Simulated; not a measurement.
# PbTiO3, a composed functional: a self-consistent calculation at fixed positions

Program: an electronic-structure code (development build), plane waves with its own PAW datasets. The cell matches entry 2107525 of the Crystallography Open Database, at 1.014 times its volume per atom.

## Input

Lengths are in Å, energies in eV and positions fractional. Keys for the starting density, mixing and convergence are left out.

```yaml
crystal:
  lattice:
    - [3.95177309, 0.0, 0.0]
    - [0.0, 3.95177309, 0.0]
    - [0.0, 0.0, 4.08678372]
  atoms:
    - { symbol: Pb, position: [0.0, 0.0, 0.0] }
    - { symbol: Ti, position: [0.5, 0.5, 0.5284], spin: 1.0 }
    - { symbol: O, position: [0.5, 0.5, 0.084] }
    - { symbol: O, position: [0.5, 0.0, 0.582] }
    - { symbol: O, position: [0.0, 0.5, 0.582] }
kpoints:
  mp_grid: { grid: [3, 3, 3], shift: [0, 0, 0] }
magnetization:
  spin_polarized: true
scf:
  occupations: { method: fermi_dirac }
hamiltonian:
  pseudopotentials: { kind: paw }
  xc:
    exchange: pbe
    correlation: pbe
    exx: { coeff: 0.123, omega: 0.179 }
basis:
  ecutwfc: 420
```

## Result

The hybrid ran on the mesh above. Its free energy and density were then corrected to a 5×5×5 mesh, by adding the change that a PBE run showed between the two meshes.

- Free energy: -16113.5476 eV per cell, -3222.7095 eV per atom (its zero depends on the PAW datasets)
- Valence electrons: 44
- k-points at the start of the run: 6
- Spin: collinear, with every site's spin moment under 0.01 μB

Electrons near each atom are the smooth valence density's integral over a sphere (radii in Å: Pb 1.40, Ti 1.40, O 0.95). The spheres may overlap, only waves up to 11 Å⁻¹ are summed, and the values aren't ionic charges.

| Atom | Electrons |
|---|---|
| Pb 1 | 11.77 |
| Ti 2 | 11.83 |
| O 3 | 5.70 |
| O 4 | 5.71 |
| O 5 | 5.71 |

Long-wave Fourier components of the smooth valence density, as its integral over the cell times exp(-iG·r), in electrons:

| h k l | d, Å | Re | Im |
|---|---|---|---|
| 0 0 1 | 4.087 | -3.58 | 4.00 |
| 0 1 0 | 3.952 | -4.33 | 0.00 |
| 1 0 0 | 3.952 | -4.33 | 0.00 |
| 0 1 1 | 2.841 | 10.0 | 0.99 |
| 0 1 -1 | 2.841 | 10.0 | -0.99 |
| 1 0 1 | 2.841 | 10.0 | 0.99 |
| 1 0 -1 | 2.841 | 10.0 | -0.99 |
| 1 1 0 | 2.794 | 9.31 | 0.00 |
| 1 -1 0 | 2.794 | 9.31 | 0.00 |
| 1 1 1 | 2.307 | 9.32 | -4.45 |
| 1 1 -1 | 2.307 | 9.32 | 4.45 |
| 1 -1 1 | 2.307 | 9.32 | -4.45 |
| 1 -1 -1 | 2.307 | 9.32 | 4.45 |
| 0 0 2 | 2.043 | 13.8 | -9.83 |

This state isn't known to be the ground state.
